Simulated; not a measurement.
# Ca5NdLi6Pb6, a composed functional: a self-consistent calculation at fixed positions

Program: an electronic-structure code (development build), plane waves with its own PAW datasets. The cell is a crystal's, with a point defect. It was generated, and needn't be a real material.

## Input

Lengths are in Å, energies in eV and positions fractional. Keys for the starting density, mixing and convergence are left out.

```yaml
crystal:
  lattice:
    - [7.384414, 4.191393, -0.20327]
    - [-2.376122, 4.043564, -0.083937]
    - [2.371217, 3.824805, 11.113451]
  atoms:
    - { symbol: Ca, position: [0.330973, 0.326912, 0.3394] }
    - { symbol: Nd, position: [0.835543, 0.830453, 0.337242], spin: 3.0 }
    - { symbol: Ca, position: [0.168328, 0.170082, 0.666363] }
    - { symbol: Ca, position: [0.668787, 0.663452, 0.663837] }
    - { symbol: Ca, position: [0.995292, 0.99238, 0.001235] }
    - { symbol: Ca, position: [0.498916, 0.50795, 0.000328] }
    - { symbol: Li, position: [0.235393, 0.899588, 0.203929] }
    - { symbol: Li, position: [0.731367, 0.395441, 0.206649] }
    - { symbol: Li, position: [0.432258, 0.107284, 0.789489] }
    - { symbol: Li, position: [0.939286, 0.598048, 0.790108] }
    - { symbol: Li, position: [0.411856, 0.760962, 0.500985] }
    - { symbol: Li, position: [0.910131, 0.253766, 0.502223] }
    - { symbol: Pb, position: [0.092845, 0.431399, 0.155471] }
    - { symbol: Pb, position: [0.586976, 0.912544, 0.150451] }
    - { symbol: Pb, position: [0.251956, 0.569717, 0.8466] }
    - { symbol: Pb, position: [0.744813, 0.076058, 0.845674] }
    - { symbol: Pb, position: [0.081361, 0.743276, 0.504671] }
    - { symbol: Pb, position: [0.580308, 0.251086, 0.501248] }
kpoints:
  mp_grid: { grid: [3, 4, 2], shift: [0.0, 0.0, 0.0] }
magnetization:
  spin_polarized: true
scf:
  occupations: { method: fermi_dirac }
hamiltonian:
  pseudopotentials: { kind: paw }
  xc:
    exchange: { pbe: { weight: 1.0, kappa: 0.597, mu: 0.2177 } }
    correlation: { pbe: { weight: 1.0, beta: 0.062 } }
basis:
  ecutwfc: 420
```

## Result

- Free energy: -89012.4096 eV per cell, -4945.1339 eV per atom (its zero depends on the PAW datasets)
- Energy extrapolated to zero smearing: -89012.2758 eV per cell
- Valence electrons: 166
- k-points at the start of the run: 14
- Spin: collinear
- Total spin moment of the cell: about 3.4 μB

Electrons near each atom are the smooth valence density's integral over a sphere (radii in Å: Ca 1.40, Nd 1.40, Li 1.40, Pb 1.40). The spheres may overlap, only waves up to 11 Å⁻¹ are summed, and the values aren't ionic charges. The spin moments are the program's own, from other spheres that don't overlap.

| Atom | Electrons | Spin moment, μB |
|---|---|---|
| Ca 1 | 8.43 | -0.01 |
| Nd 2 | 11.54 | 3.36 |
| Ca 3 | 8.45 | -0.01 |
| Ca 4 | 8.45 | 0.00 |
| Ca 5 | 8.43 | 0.00 |
| Ca 6 | 8.45 | -0.01 |
| Li 7 | 2.76 | -0.01 |
| Li 8 | 2.75 | 0.01 |
| Li 9 | 2.75 | 0.00 |
| Li 10 | 2.72 | 0.00 |
| Li 11 | 2.77 | -0.01 |
| Li 12 | 2.78 | 0.00 |
| Pb 13 | 12.17 | -0.01 |
| Pb 14 | 12.17 | -0.01 |
| Pb 15 | 12.16 | 0.00 |
| Pb 16 | 12.15 | 0.00 |
| Pb 17 | 12.23 | -0.01 |
| Pb 18 | 12.23 | -0.01 |

Long-wave Fourier components of the smooth valence density, as its integral over the cell times exp(-iG·r), in electrons:

| h k l | d, Å | Re | Im |
|---|---|---|---|
| 0 0 1 | 11.242 | -1.54 | -2.31 |
| 1 0 0 | 8.065 | 1.07 | 2.41 |
| 1 0 1 | 7.815 | 0.61 | -3.14 |
| 1 0 -1 | 5.754 | -3.29 | 0.35 |
| 0 0 2 | 5.621 | 3.26 | 1.35 |
| 1 0 2 | 5.489 | -3.49 | 0.43 |
| 0 1 0 | 4.621 | -0.23 | 3.09 |
| 0 1 1 | 4.557 | 2.60 | -0.58 |
| 2 0 1 | 4.242 | 6.91 | -13.3 |
| 1 -1 0 | 4.131 | 8.46 | 13.2 |
| 1 1 1 | 4.075 | 8.00 | 12.8 |
| 1 0 -2 | 4.054 | 0.56 | -0.83 |
| 0 1 -1 | 4.038 | -2.70 | 1.21 |
| 2 0 0 | 4.032 | -1.40 | -26.1 |

This state isn't known to be the ground state. An open f shell has many self-consistent states, and a run often ends in a higher one.
